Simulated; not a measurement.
# Be2Li2Rh2, a composed functional: a self-consistent calculation at fixed positions

Program: an electronic-structure code (development build), plane waves with its own PAW datasets. The cell is a known structure type with other elements put in, at an estimated volume. It was generated, and needn't be a real material.

## Input

Lengths are in Å, energies in eV and positions fractional. Keys for the starting density, mixing and convergence are left out.

```yaml
crystal:
  lattice:
    - [3.43733, 0.0, 0.0]
    - [0.0, 3.43733, 0.0]
    - [0.0, 0.0, 5.732367]
  atoms:
    - { symbol: Be, position: [0.0, 0.0, 0.0] }
    - { symbol: Be, position: [0.5, 0.5, 0.0] }
    - { symbol: Li, position: [0.5, 0.0, 0.659] }
    - { symbol: Li, position: [0.0, 0.5, 0.341] }
    - { symbol: Rh, position: [0.5, 0.0, 0.219] }
    - { symbol: Rh, position: [0.0, 0.5, 0.781] }
kpoints:
  mp_grid: { grid: [5, 5, 3], shift: [0.0, 0.0, 0.5] }
magnetization:
  spin_polarized: false
scf:
  occupations: { method: fermi_dirac }
  lower_state_search: "off"
hamiltonian:
  pseudopotentials: { kind: paw }
  xc: { exchange: r2scan, correlation: pbe }
basis:
  ecutwfc: 500
```

## Result

- Free energy: -13426.5012 eV per cell, -2237.7502 eV per atom (its zero depends on the PAW datasets)
- Energy extrapolated to zero smearing: -13426.4683 eV per cell
- Valence electrons: 44
- k-points at the start of the run: 12
- Spin: not polarised

Electrons near each atom are the smooth valence density's integral over a sphere (radii in Å: Be 1.31, Li 1.40, Rh 1.40). The spheres may overlap, only waves up to 11 Å⁻¹ are summed, and the values aren't ionic charges.

| Atom | Electrons |
|---|---|
| Be 1 | 3.03 |
| Be 2 | 3.03 |
| Li 3 | 3.19 |
| Li 4 | 3.19 |
| Rh 5 | 16.63 |
| Rh 6 | 16.63 |

Long-wave Fourier components of the smooth valence density, as its integral over the cell times exp(-iG·r), in electrons:

| h k l | d, Å | Re | Im |
|---|---|---|---|
| 0 0 1 | 5.732 | 6.01 | 0.00 |
| 0 1 1 | 2.948 | 0.00 | -17.7 |
| 0 1 -1 | 2.948 | 0.00 | 17.7 |
| 1 0 1 | 2.948 | 0.00 | 17.7 |
| 1 0 -1 | 2.948 | 0.00 | -17.7 |
| 0 0 2 | 2.866 | -19.6 | 0.00 |
| 1 1 0 | 2.431 | -20.1 | 0.00 |
| 1 -1 0 | 2.431 | -20.1 | 0.00 |
| 1 1 1 | 2.238 | -1.04 | 0.00 |
| 1 1 -1 | 2.238 | -1.04 | 0.00 |
| 1 -1 1 | 2.238 | -1.04 | 0.00 |
| 1 -1 -1 | 2.238 | -1.04 | 0.00 |
| 0 1 2 | 2.201 | 0.00 | -8.81 |
| 0 1 -2 | 2.201 | 0.00 | 8.81 |

This state isn't known to be the ground state.
